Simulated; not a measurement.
# Y2Ru4Sn4, a composed functional: a self-consistent calculation at fixed positions

Program: an electronic-structure code (development build), plane waves with its own PAW datasets. The cell is disordered. It was generated, and needn't be a real material.

## Input

Lengths are in Å, energies in eV and positions fractional. Keys for the starting density, mixing and convergence are left out.

```yaml
crystal:
  lattice:
    - [5.826667, -1.505731, 0.229797]
    - [0.761767, 5.862725, 0.481719]
    - [0.177043, 0.233041, 6.609842]
  atoms:
    - { symbol: "Y", position: [0.845802, 0.615215, 0.953459] }
    - { symbol: "Y", position: [0.159873, 0.479402, 0.47152] }
    - { symbol: Ru, position: [0.377769, 0.150117, 0.889419] }
    - { symbol: Ru, position: [0.658501, 0.49713, 0.554509] }
    - { symbol: Ru, position: [0.623663, 0.95024, 0.604224] }
    - { symbol: Ru, position: [0.165659, 0.963878, 0.575656] }
    - { symbol: Sn, position: [0.915826, 0.105176, 0.265129] }
    - { symbol: Sn, position: [0.911886, 0.143131, 0.857507] }
    - { symbol: Sn, position: [0.531155, 0.80807, 0.234336] }
    - { symbol: Sn, position: [0.510296, 0.256083, 0.255033] }
kpoints:
  mp_grid: { grid: [3, 3, 3], shift: [0.5, 0.0, 0.0] }
magnetization:
  spin_polarized: false
scf:
  occupations: { method: methfessel_paxton, width: 0.2327 }
  lower_state_search: "off"
hamiltonian:
  pseudopotentials: { kind: paw }
  xc: { exchange: { slater: 0.53, b88: 0.47 }, correlation: lyp }
basis:
  ecutwfc: 420
```

## Result

- Free energy: -54415.8809 eV per cell, -5441.5881 eV per atom (its zero depends on the PAW datasets)
- Energy extrapolated to zero smearing: -54415.8803 eV per cell
- Valence electrons: 142
- k-points at the start of the run: 14
- Spin: not polarised

Electrons near each atom are the smooth valence density's integral over a sphere (radii in Å: Y 1.40, Ru 1.40, Sn 1.40). The spheres may overlap, only waves up to 11 Å⁻¹ are summed, and the values aren't ionic charges.

| Atom | Electrons |
|---|---|
| Y 1 | 8.86 |
| Y 2 | 8.92 |
| Ru 3 | 14.83 |
| Ru 4 | 14.92 |
| Ru 5 | 15.00 |
| Ru 6 | 14.99 |
| Sn 7 | 12.53 |
| Sn 8 | 12.50 |
| Sn 9 | 12.50 |
| Sn 10 | 12.55 |

Long-wave Fourier components of the smooth valence density, as its integral over the cell times exp(-iG·r), in electrons:

| h k l | d, Å | Re | Im |
|---|---|---|---|
| 0 0 1 | 6.553 | -19.5 | 3.30 |
| 1 0 0 | 5.964 | -14.1 | 14.9 |
| 0 1 0 | 5.841 | 26.4 | -16.8 |
| 0 1 1 | 4.665 | 3.48 | -4.34 |
| 1 0 1 | 4.574 | 7.60 | 10.2 |
| 1 -1 0 | 4.468 | 7.38 | -4.35 |
| 1 0 -1 | 4.264 | 2.45 | -7.46 |
| 0 1 -1 | 4.109 | 2.11 | -16.7 |
| 1 1 0 | 3.930 | -3.36 | -10.8 |
| 1 -1 -1 | 3.770 | -13.2 | -4.76 |
| 1 -1 1 | 3.617 | 13.5 | -1.99 |
| 1 1 1 | 3.586 | -4.46 | -2.63 |
| 0 0 2 | 3.276 | 1.03 | -0.54 |
| 1 1 -1 | 3.190 | -15.7 | 10.3 |

This state isn't known to be the ground state.
